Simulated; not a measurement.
# Ga3SnO6, a composed functional: a self-consistent calculation at fixed positions

Program: an electronic-structure code (development build), plane waves with its own PAW datasets. The cell is a crystal's, with a point defect. It was generated, and needn't be a real material.

## Input

Lengths are in Å, energies in eV and positions fractional. Keys for the starting density, mixing and convergence are left out.

```yaml
crystal:
  lattice:
    - [2.548412, 4.31932, 0.152116]
    - [-2.747457, 4.434238, -0.017024]
    - [0.218601, -2.847641, 4.568424]
  atoms:
    - { symbol: Ga, position: [0.301203, 0.376649, 0.072483] }
    - { symbol: Ga, position: [0.116133, 0.119843, 0.422335] }
    - { symbol: Ga, position: [0.630164, 0.670101, 0.978659] }
    - { symbol: Sn, position: [0.874471, 0.8829, 0.559617] }
    - { symbol: O, position: [0.531862, 0.982826, 0.762919] }
    - { symbol: O, position: [0.213664, 0.529019, 0.741984] }
    - { symbol: O, position: [0.952279, 0.267949, 0.763842] }
    - { symbol: O, position: [0.464205, 0.073155, 0.29927] }
    - { symbol: O, position: [0.786261, 0.429759, 0.302149] }
    - { symbol: O, position: [0.034681, 0.81195, 0.293401] }
kpoints:
  mp_grid: { grid: [4, 4, 4], shift: [0.5, 0.5, 0.0] }
magnetization:
  spin_polarized: false
scf:
  occupations: { method: gaussian, width: 0.0268 }
  lower_state_search: "off"
hamiltonian:
  pseudopotentials: { kind: paw }
  xc: { exchange: r2scan, correlation: pbe }
basis:
  ecutwfc: 500
```

## Result

- Free energy: -20815.8673 eV per cell, -2081.5867 eV per atom (its zero depends on the PAW datasets)
- Energy extrapolated to zero smearing: -20815.8668 eV per cell
- Valence electrons: 89
- k-points at the start of the run: 32
- Spin: not polarised

Electrons near each atom are the smooth valence density's integral over a sphere (radii in Å: Ga 1.40, Sn 1.40, O 0.95). The spheres may overlap, only waves up to 11 Å⁻¹ are summed, and the values aren't ionic charges.

| Atom | Electrons |
|---|---|
| Ga 1 | 12.28 |
| Ga 2 | 13.97 |
| Ga 3 | 12.06 |
| Sn 4 | 13.34 |
| O 5 | 5.71 |
| O 6 | 5.72 |
| O 7 | 5.90 |
| O 8 | 5.81 |
| O 9 | 5.73 |
| O 10 | 6.21 |

Long-wave Fourier components of the smooth valence density, as its integral over the cell times exp(-iG·r), in electrons:

| h k l | d, Å | Re | Im |
|---|---|---|---|
| 0 0 1 | 4.604 | -3.26 | -3.63 |
| 0 1 0 | 4.327 | 4.05 | -1.91 |
| 1 0 0 | 4.312 | 6.68 | -1.64 |
| 1 1 -1 | 4.129 | -5.08 | 0.15 |
| 0 1 -1 | 3.912 | -18.2 | 2.84 |
| 1 1 0 | 3.750 | -11.4 | -0.09 |
| 1 0 -1 | 3.614 | -16.6 | -1.33 |
| 1 0 1 | 2.825 | -24.2 | -2.24 |
| 0 1 1 | 2.713 | -24.9 | 1.50 |
| 1 1 -2 | 2.668 | -21.2 | -5.00 |
| 1 -1 0 | 2.642 | 18.9 | 5.36 |
| 1 2 -1 | 2.603 | 18.7 | -0.11 |
| 2 1 -1 | 2.504 | 19.0 | 7.19 |
| 0 1 -2 | 2.414 | -3.29 | -0.76 |

This state isn't known to be the ground state.
